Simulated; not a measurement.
# Ce2Cr4Si2C2, PBE +U: a self-consistent calculation at fixed positions

Program: an electronic-structure code (development build), plane waves with its own PAW datasets. The cell is a known structure type with other elements put in, at an estimated volume. It was generated, and needn't be a real material.

## Input

Lengths are in Å, energies in eV and positions fractional. Keys for the starting density, mixing and convergence are left out.

```yaml
crystal:
  lattice:
    - [3.750982, 0.0, 0.0]
    - [1.875491, -5.420316, 0.0]
    - [0.0, 0.0, -7.009342]
  atoms:
    - { symbol: Ce, position: [0.04809, 0.90382, 0.75], spin: 1.0 }
    - { symbol: Ce, position: [0.95191, 0.09618, 0.25], spin: 1.0 }
    - { symbol: Cr, position: [0.66488, 0.67024, 0.44238], spin: -3.0 }
    - { symbol: Cr, position: [0.33512, 0.32976, 0.94238], spin: -3.0 }
    - { symbol: Cr, position: [0.33512, 0.32976, 0.55762], spin: 3.0 }
    - { symbol: Cr, position: [0.66488, 0.67024, 0.05762], spin: 3.0 }
    - { symbol: Si, position: [0.76927, 0.46146, 0.75] }
    - { symbol: Si, position: [0.23073, 0.53854, 0.25] }
    - { symbol: C, position: [0.5, 0.0, 0.0] }
    - { symbol: C, position: [0.5, 0.0, 0.5] }
kpoints:
  mp_grid: { grid: [5, 4, 3], shift: [0.5, 0.5, 0.5] }
magnetization:
  spin_polarized: true
scf:
  occupations: { method: fermi_dirac }
hamiltonian:
  pseudopotentials: { kind: paw }
  xc: pbe
  hubbard:
    sites:
      - { species: Ce, l: f, u_eff: 3.72 }
      - { species: Cr, l: d, u_eff: 2.2 }
    projectors: all-electron-ortho-atomic
basis:
  ecutwfc: 420
```

## Result

- Free energy: -28427.2754 eV per cell, -2842.7275 eV per atom (its zero depends on the PAW datasets)
- Energy extrapolated to zero smearing: -28427.1729 eV per cell
- Valence electrons: 96
- k-points at the start of the run: 20
- Spin: collinear
- Total spin moment of the cell: about 1.5 μB

Electrons near each atom are the smooth valence density's integral over a sphere (radii in Å: Ce 1.40, Cr 1.40, Si 1.40, C 1.06). The spheres may overlap, only waves up to 11 Å⁻¹ are summed, and the values aren't ionic charges. The spin moments are the program's own, from other spheres that don't overlap.

| Atom | Electrons | Spin moment, μB |
|---|---|---|
| Ce 1 | 9.48 | 0.81 |
| Ce 2 | 9.48 | 0.81 |
| Cr 3 | 14.01 | -1.94 |
| Cr 4 | 14.01 | -1.94 |
| Cr 5 | 14.01 | 1.86 |
| Cr 6 | 14.01 | 1.86 |
| Si 7 | 3.92 | 0.00 |
| Si 8 | 3.92 | 0.00 |
| C 9 | 4.03 | -0.01 |
| C 10 | 4.03 | -0.01 |

Long-wave Fourier components of the smooth valence density, as its integral over the cell times exp(-iG·r), in electrons:

| h k l | d, Å | Re | Im |
|---|---|---|---|
| 0 1 0 | 5.420 | -7.57 | 0.00 |
| 0 1 1 | 4.288 | 6.85 | 0.00 |
| 0 1 -1 | 4.288 | -6.85 | 0.00 |
| 1 0 0 | 3.545 | -15.2 | 0.00 |
| 1 1 0 | 3.545 | -15.2 | 0.00 |
| 0 0 2 | 3.505 | 21.6 | 0.00 |
| 1 0 1 | 3.163 | 12.3 | 0.00 |
| 1 0 -1 | 3.163 | -12.3 | 0.00 |
| 1 1 1 | 3.163 | -12.3 | 0.00 |
| 1 1 -1 | 3.163 | 12.3 | 0.00 |
| 0 1 2 | 2.943 | -13.9 | -0.01 |
| 0 1 -2 | 2.943 | -13.9 | 0.01 |
| 0 2 0 | 2.710 | -10.5 | 0.00 |
| 1 2 0 | 2.602 | 33.5 | 0.00 |

This state isn't known to be the ground state. An open f shell has many self-consistent states, and a run often ends in a higher one.
